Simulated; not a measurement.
# F6CdPd, r2SCAN +U: a self-consistent calculation at fixed positions

Program: an electronic-structure code (development build), plane waves with its own PAW datasets. The cell is a slab in vacuum. It was generated, and needn't be a real material.

## Input

Lengths are in Å, energies in eV and positions fractional. Keys for the starting density, mixing and convergence are left out.

```yaml
crystal:
  lattice:
    - [4.886025, 0.0, 0.0]
    - [-2.646411, -4.438758, 0.0]
    - [0.0, 0.0, 20.75629911]
  atoms:
    - { symbol: F, position: [0.50876, 0.778748, 0.46741382] }
    - { symbol: F, position: [0.854134, 0.452829, 0.46746145] }
    - { symbol: F, position: [0.180927, 0.107074, 0.46760872] }
    - { symbol: F, position: [0.814995, 0.765763, 0.58789439] }
    - { symbol: F, position: [0.482043, 0.09382, 0.59048576] }
    - { symbol: F, position: [0.158505, 0.428628, 0.58828419] }
    - { symbol: Cd, position: [0.537195, 0.457907, 0.40951424] }
    - { symbol: Pd, position: [0.172278, 0.769832, 0.52570885], spin: 1.0 }
kpoints:
  mp_grid: { grid: [4, 4, 1], shift: [0.0, 0.0, 0.0] }
magnetization:
  spin_polarized: true
scf:
  occupations: { method: fermi_dirac }
hamiltonian:
  pseudopotentials: { kind: paw }
  xc: r2scan
  hubbard:
    projectors: all-electron-ortho-atomic
    sites: [{ species: Pd, l: d, u_eff: 1.68 }]
efield:
  axis: 3
  dipole_correction: true
basis:
  ecutwfc: 500
```

## Result

- Free energy: -20102.2796 eV per cell, -2512.7849 eV per atom (its zero depends on the PAW datasets)
- Energy extrapolated to zero smearing: -20102.2182 eV per cell
- Valence electrons: 80
- k-points at the start of the run: 10
- Spin: collinear
- Total spin moment of the cell: about 0.0 μB

Electrons near each atom are the smooth valence density's integral over a sphere (radii in Å: F 0.96, Cd 1.40, Pd 1.40). The spheres may overlap, only waves up to 11 Å⁻¹ are summed, and the values aren't ionic charges. The spin moments are the program's own, from other spheres that don't overlap.

| Atom | Electrons | Spin moment, μB |
|---|---|---|
| F 1 | 6.70 | -0.03 |
| F 2 | 6.75 | -0.02 |
| F 3 | 6.68 | -0.03 |
| F 4 | 6.46 | 0.26 |
| F 5 | 6.49 | 0.18 |
| F 6 | 6.45 | 0.28 |
| Cd 7 | 18.73 | -0.01 |
| Pd 8 | 17.02 | -0.30 |

Eigenvalues of the Hubbard occupation matrices (spin up; spin down):

- Pd 8 4d: 0.43 0.45 0.98 0.98 0.98; 0.59 0.65 0.98 0.98 0.98

Long-wave Fourier components of the smooth valence density, as its integral over the cell times exp(-iG·r), in electrons:

| h k l | d, Å | Re | Im |
|---|---|---|---|
| 0 0 1 | 20.756 | -72.4 | -0.73 |
| 0 0 2 | 10.378 | 52.3 | 1.40 |
| 0 0 3 | 6.919 | -26.3 | -2.11 |
| 0 0 4 | 5.189 | 2.44 | 3.09 |
| 0 1 0 | 4.439 | -13.6 | 10.2 |
| 1 -1 0 | 4.362 | 2.80 | -15.7 |
| 0 1 1 | 4.341 | 6.77 | -1.83 |
| 0 1 -1 | 4.341 | 15.5 | -19.4 |
| 1 -1 1 | 4.269 | -3.68 | 5.08 |
| 1 -1 -1 | 4.269 | 2.22 | 23.4 |
| 1 0 0 | 4.197 | -9.09 | -9.05 |
| 0 0 5 | 4.151 | 13.2 | -4.40 |
| 1 0 1 | 4.114 | 10.6 | 18.3 |
| 1 0 -1 | 4.114 | 2.67 | 0.34 |

This state isn't known to be the ground state.
